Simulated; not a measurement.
# Cd2Sc2, r2SCAN: a self-consistent calculation at fixed positions

Program: an electronic-structure code (development build), plane waves with its own PAW datasets. The cell is disordered. It was generated, and needn't be a real material.

## Input

Lengths are in Å, energies in eV and positions fractional. Keys for the starting density, mixing and convergence are left out.

```yaml
crystal:
  lattice:
    - [4.376304, -0.368122, -0.810671]
    - [-0.092876, 5.142318, -1.302793]
    - [0.244738, -0.246026, 4.663007]
  atoms:
    - { symbol: Cd, position: [0.524723, 0.753343, 0.531159] }
    - { symbol: Cd, position: [0.035197, 0.063857, 0.463641] }
    - { symbol: Sc, position: [0.088828, 0.610163, 0.911546] }
    - { symbol: Sc, position: [0.495998, 0.198117, 0.101445] }
kpoints:
  mp_grid: { grid: [4, 4, 4], shift: [0.0, 0.5, 0.0] }
magnetization:
  spin_polarized: false
scf:
  occupations: { method: fermi_dirac }
  lower_state_search: "off"
hamiltonian:
  pseudopotentials: { kind: paw }
  xc: r2scan
basis:
  ecutwfc: 500
```

## Result

- Free energy: -20817.1943 eV per cell, -5204.2986 eV per atom (its zero depends on the PAW datasets)
- Energy extrapolated to zero smearing: -20817.1152 eV per cell
- Valence electrons: 62
- k-points at the start of the run: 32
- Spin: not polarised

Electrons near each atom are the smooth valence density's integral over a sphere (radii in Å: Cd 1.40, Sc 1.40). The spheres may overlap, only waves up to 11 Å⁻¹ are summed, and the values aren't ionic charges.

| Atom | Electrons |
|---|---|
| Cd 1 | 18.85 |
| Cd 2 | 18.86 |
| Sc 3 | 9.30 |
| Sc 4 | 9.31 |

Long-wave Fourier components of the smooth valence density, as its integral over the cell times exp(-iG·r), in electrons:

| h k l | d, Å | Re | Im |
|---|---|---|---|
| 0 1 0 | 5.044 | 12.3 | 7.78 |
| 0 0 1 | 4.416 | -18.7 | -1.08 |
| 1 0 0 | 4.411 | -1.45 | -5.60 |
| 0 1 -1 | 3.981 | -6.07 | -3.30 |
| 1 -1 0 | 3.488 | 7.59 | 9.76 |
| 1 0 -1 | 3.381 | -0.94 | -3.45 |
| 1 1 0 | 3.175 | 4.65 | -9.67 |
| 1 1 -1 | 3.045 | -13.0 | 33.4 |
| 1 0 1 | 2.913 | 0.27 | -1.25 |
| 0 1 1 | 2.910 | -23.5 | -15.4 |
| 1 -1 1 | 2.873 | -25.6 | -24.8 |
| 1 -1 -1 | 2.619 | -14.5 | -14.4 |
| 0 2 -1 | 2.552 | 2.18 | 1.79 |
| 0 2 0 | 2.522 | -6.83 | -16.5 |

This state isn't known to be the ground state.
